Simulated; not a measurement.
# Ge2Nd2Rh2, PBE: a self-consistent calculation at fixed positions

Program: an electronic-structure code (development build), plane waves with its own PAW datasets. The cell is a known structure type with other elements put in, at an estimated volume. It was generated, and needn't be a real material.

## Input

Lengths are in Å, energies in eV and positions fractional. Keys for the starting density, mixing and convergence are left out.

```yaml
crystal:
  lattice:
    - [4.139939, 0.0, 0.0]
    - [0.0, 4.139939, 0.0]
    - [0.0, 0.0, 6.7849]
  atoms:
    - { symbol: Ge, position: [0.0, 0.5, 0.81] }
    - { symbol: Ge, position: [0.5, 0.0, 0.19] }
    - { symbol: Nd, position: [0.0, 0.5, 0.31] }
    - { symbol: Nd, position: [0.5, 0.0, 0.69] }
    - { symbol: Rh, position: [0.0, 0.0, 0.0] }
    - { symbol: Rh, position: [0.5, 0.5, 0.0] }
kpoints:
  mp_grid: { grid: [4, 4, 3], shift: [0.5, 0.5, 0.0] }
magnetization:
  spin_polarized: false
scf:
  occupations: { method: gaussian, width: 0.0289 }
  lower_state_search: "off"
hamiltonian:
  pseudopotentials: { kind: paw }
  xc: pbe
basis:
  ecutwfc: 420
```

## Result

- Free energy: -36058.3377 eV per cell, -6009.7229 eV per atom (its zero depends on the PAW datasets)
- Energy extrapolated to zero smearing: -36058.3320 eV per cell
- Valence electrons: 90
- k-points at the start of the run: 6
- Spin: not polarised

Electrons near each atom are the smooth valence density's integral over a sphere (radii in Å: Ge 1.40, Nd 1.40, Rh 1.40). The spheres may overlap, only waves up to 11 Å⁻¹ are summed, and the values aren't ionic charges.

| Atom | Electrons |
|---|---|
| Ge 1 | 13.44 |
| Ge 2 | 13.44 |
| Nd 3 | 11.67 |
| Nd 4 | 11.67 |
| Rh 5 | 16.68 |
| Rh 6 | 16.68 |

Long-wave Fourier components of the smooth valence density, as the integral over the cell of the density times exp(-iG·r), in electrons:

| h k l | d, Å | Re | Im |
|---|---|---|---|
| 0 0 1 | 6.785 | 31.6 | 0.00 |
| 0 1 1 | 3.534 | 0.00 | -5.00 |
| 0 1 -1 | 3.534 | 0.00 | 5.00 |
| 1 0 1 | 3.534 | 0.00 | 5.00 |
| 1 0 -1 | 3.534 | 0.00 | -5.00 |
| 0 0 2 | 3.392 | -2.86 | 0.00 |
| 1 1 0 | 2.927 | -10.7 | 0.00 |
| 1 -1 0 | 2.927 | -10.7 | 0.00 |
| 1 1 1 | 2.688 | 16.9 | 0.00 |
| 1 1 -1 | 2.688 | 16.9 | 0.00 |
| 1 -1 1 | 2.688 | 16.9 | 0.00 |
| 1 -1 -1 | 2.688 | 16.9 | 0.00 |
| 0 1 2 | 2.624 | 0.00 | -19.5 |
| 0 1 -2 | 2.624 | 0.00 | 19.5 |

This state isn't known to be the ground state. Spin polarisation was switched off, and a magnetic state may lie much lower.
